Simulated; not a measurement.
# Pb3H, r2SCAN: a self-consistent calculation at fixed positions

Program: an electronic-structure code (development build), plane waves with its own PAW datasets. The cell is a known structure type with other elements put in, at an estimated volume. It was generated, and needn't be a real material.

## Input

Lengths are in Å, energies in eV and positions fractional. Keys for the starting density, mixing and convergence are left out.

```yaml
crystal:
  lattice:
    - [4.524753, 0.0, 0.0]
    - [0.0, 4.524753, 0.0]
    - [0.0, 0.0, 4.524753]
  atoms:
    - { symbol: Pb, position: [0.0, 0.5, 0.5] }
    - { symbol: Pb, position: [0.5, 0.0, 0.5] }
    - { symbol: Pb, position: [0.5, 0.5, 0.0] }
    - { symbol: H, position: [0.0, 0.0, 0.0] }
kpoints:
  mp_grid: { grid: [4, 4, 4], shift: [0.0, 0.0, 0.0] }
magnetization:
  spin_polarized: false
scf:
  occupations: { method: cold, width: 0.0606 }
  lower_state_search: "off"
hamiltonian:
  pseudopotentials: { kind: paw }
  xc: r2scan
basis:
  ecutwfc: 500
```

## Result

- Free energy: -35776.3258 eV per cell, -8944.0815 eV per atom (its zero depends on the PAW datasets)
- Energy extrapolated to zero smearing: -35776.3250 eV per cell
- Valence electrons: 43
- k-points at the start of the run: 10
- Spin: not polarised

Electrons near each atom are the smooth valence density's integral over a sphere (radii in Å: Pb 1.40, H 0.66). The spheres may overlap, only waves up to 11 Å⁻¹ are summed, and the values aren't ionic charges.

| Atom | Electrons |
|---|---|
| Pb 1 | 12.04 |
| Pb 2 | 12.04 |
| Pb 3 | 12.04 |
| H 4 | 0.51 |

Long-wave Fourier components of the smooth valence density, as its integral over the cell times exp(-iG·r), in electrons:

| h k l | d, Å | Re | Im |
|---|---|---|---|
| 0 0 1 | 4.525 | -9.41 | 0.00 |
| 0 1 0 | 4.525 | -9.41 | 0.00 |
| 1 0 0 | 4.525 | -9.41 | 0.00 |
| 0 1 1 | 3.200 | -7.15 | 0.00 |
| 0 1 -1 | 3.200 | -7.15 | 0.00 |
| 1 0 1 | 3.200 | -7.15 | 0.00 |
| 1 0 -1 | 3.200 | -7.15 | 0.00 |
| 1 1 0 | 3.200 | -7.15 | 0.00 |
| 1 -1 0 | 3.200 | -7.15 | 0.00 |
| 1 1 1 | 2.612 | 19.7 | 0.00 |
| 1 1 -1 | 2.612 | 19.7 | 0.00 |
| 1 -1 1 | 2.612 | 19.7 | 0.00 |
| 1 -1 -1 | 2.612 | 19.7 | 0.00 |
| 0 0 2 | 2.262 | 16.1 | 0.00 |

This state isn't known to be the ground state.
